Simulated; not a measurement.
# I2O6C2H2, a composed functional: a self-consistent calculation at fixed positions

Program: an electronic-structure code (development build), plane waves with its own PAW datasets. The cell is a known structure type with other elements put in, at an estimated volume, with no exact symmetry. It was generated, and needn't be a real material.

## Input

Lengths are in Å, energies in eV and positions fractional. Keys for the starting density, mixing and convergence are left out.

```yaml
crystal:
  lattice:
    - [-0.23290458, 5.93140163, 0.13189405]
    - [7.23639388, 3.01929982, 0.1107713]
    - [0.92828827, -0.08066645, -3.67674412]
  atoms:
    - { symbol: I, position: [0.321609, 0.323624, 0.708459] }
    - { symbol: I, position: [0.671594, 0.677117, 0.289204] }
    - { symbol: O, position: [0.806523, 0.375544, 0.912064] }
    - { symbol: O, position: [0.194733, 0.621323, 0.091902] }
    - { symbol: O, position: [0.721036, 0.155049, 0.27612] }
    - { symbol: O, position: [0.28849, 0.846734, 0.724214] }
    - { symbol: O, position: [0.097308, 0.157637, 0.272266] }
    - { symbol: O, position: [0.903259, 0.843157, 0.739321] }
    - { symbol: C, position: [0.88573, 0.231441, 0.144755] }
    - { symbol: C, position: [0.119875, 0.768272, 0.858969] }
    - { symbol: H, position: [0.807309, 0.041874, 0.450735] }
    - { symbol: H, position: [0.192126, 0.955562, 0.545254] }
kpoints:
  mp_grid: { grid: [3, 3, 5], shift: [0.5, 0.5, 0.0] }
magnetization:
  spin_polarized: false
scf:
  occupations: { method: gaussian, width: 0.0455 }
  lower_state_search: "off"
hamiltonian:
  pseudopotentials: { kind: paw }
  xc: { exchange: { b88: 0.63, pbe: 0.37 }, correlation: pbe }
basis:
  ecutwfc: 420
```

## Result

- Free energy: -18987.7606 eV per cell, -1582.3134 eV per atom (its zero depends on the PAW datasets)
- Energy extrapolated to zero smearing: -18987.7542 eV per cell
- Valence electrons: 80
- k-points at the start of the run: 23
- Spin: not polarised

Electrons near each atom are the smooth valence density's integral over a sphere (radii in Å: I 1.40, O 0.95, C 1.06, H 0.66). The spheres may overlap, only waves up to 11 Å⁻¹ are summed, and the values aren't ionic charges.

| Atom | Electrons |
|---|---|
| I 1 | 14.78 |
| I 2 | 14.78 |
| O 3 | 5.99 |
| O 4 | 5.96 |
| O 5 | 6.03 |
| O 6 | 5.99 |
| O 7 | 6.03 |
| O 8 | 5.99 |
| C 9 | 6.34 |
| C 10 | 6.08 |
| H 11 | 1.13 |
| H 12 | 1.13 |

Long-wave Fourier components of the smooth valence density, as its integral over the cell times exp(-iG·r), in electrons:

| h k l | d, Å | Re | Im |
|---|---|---|---|
| 0 1 0 | 7.139 | -6.52 | -0.10 |
| 1 0 0 | 5.514 | 2.86 | -0.30 |
| 1 1 0 | 5.437 | 0.50 | -0.62 |
| 1 -1 0 | 3.748 | 11.8 | 0.96 |
| 0 0 1 | 3.679 | 1.80 | -0.17 |
| 1 2 0 | 3.676 | 13.2 | -0.05 |
| 0 1 1 | 3.642 | -1.84 | 0.52 |
| 0 2 0 | 3.570 | -24.4 | 0.12 |
| 1 0 -1 | 3.271 | -13.7 | 0.24 |
| 1 1 1 | 3.118 | -9.55 | -0.23 |
| 0 1 -1 | 2.994 | -8.02 | 0.20 |
| 1 1 -1 | 2.981 | 21.7 | 0.71 |
| 1 -1 -1 | 2.966 | -24.4 | -0.14 |
| 2 1 0 | 2.964 | 18.8 | 1.19 |

This state isn't known to be the ground state.
